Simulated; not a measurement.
# HgSbF6, r2SCAN: a self-consistent calculation at fixed positions

Program: an electronic-structure code (development build), plane waves with its own PAW datasets. The cell is a known structure type with other elements put in, at an estimated volume, with no exact symmetry. It was generated, and needn't be a real material.

## Input

Lengths are in Å, energies in eV and positions fractional. Keys for the starting density, mixing and convergence are left out.

```yaml
crystal:
  lattice:
    - [0.03413126, 6.02283503, 0.0862183]
    - [6.11671455, 0.03413126, -0.01447844]
    - [3.08646814, 2.96270847, -4.67917146]
  atoms:
    - { symbol: Hg, position: [0.99631, 0.000824, 0.002351] }
    - { symbol: Sb, position: [0.497772, 0.492546, 0.00633] }
    - { symbol: F, position: [0.238251, 0.249737, 0.000435] }
    - { symbol: F, position: [0.247685, 0.751537, 0.999726] }
    - { symbol: F, position: [0.765209, 0.766286, 0.998604] }
    - { symbol: F, position: [0.759865, 0.249019, 0.993265] }
    - { symbol: F, position: [0.217566, 0.217783, 0.566618] }
    - { symbol: F, position: [0.794396, 0.78453, 0.431615] }
kpoints:
  mp_grid: { grid: [4, 4, 4], shift: [0.5, 0.5, 0.5] }
magnetization:
  spin_polarized: false
scf:
  occupations: { method: fermi_dirac, width: 0.0681 }
  lower_state_search: "off"
hamiltonian:
  pseudopotentials: { kind: paw }
  xc: r2scan
basis:
  ecutwfc: 500
```

## Result

- Free energy: -25180.9198 eV per cell, -3147.6150 eV per atom (its zero depends on the PAW datasets)
- Energy extrapolated to zero smearing: -25180.9070 eV per cell
- Valence electrons: 77
- k-points at the start of the run: 32
- Spin: not polarised

Electrons near each atom are the smooth valence density's integral over a sphere (radii in Å: Hg 1.40, Sb 1.40, F 0.96). The spheres may overlap, only waves up to 11 Å⁻¹ are summed, and the values aren't ionic charges.

| Atom | Electrons |
|---|---|
| Hg 1 | 18.82 |
| Sb 2 | 12.54 |
| F 3 | 6.70 |
| F 4 | 6.70 |
| F 5 | 6.71 |
| F 6 | 6.72 |
| F 7 | 6.67 |
| F 8 | 6.68 |

Long-wave Fourier components of the smooth valence density, as its integral over the cell times exp(-iG·r), in electrons:

| h k l | d, Å | Re | Im |
|---|---|---|---|
| 0 1 1 | 5.143 | 8.57 | -0.41 |
| 1 0 0 | 5.141 | 9.56 | 0.08 |
| 0 1 0 | 5.120 | 8.33 | -0.65 |
| 1 0 1 | 5.010 | 8.41 | 0.35 |
| 0 0 1 | 4.714 | 41.0 | -0.42 |
| 1 1 1 | 4.315 | 38.8 | 0.45 |
| 1 -1 0 | 4.267 | 38.5 | 0.47 |
| 1 1 0 | 3.210 | 12.0 | 1.65 |
| 1 -1 -1 | 3.201 | 11.8 | 1.91 |
| 1 1 2 | 3.157 | 11.5 | 0.85 |
| 1 -1 1 | 3.127 | 11.3 | 0.24 |
| 0 2 1 | 3.058 | 10.3 | 0.92 |
| 2 0 1 | 3.010 | 10.2 | 0.00 |
| 1 0 -1 | 2.819 | -1.56 | 0.25 |

This state isn't known to be the ground state.
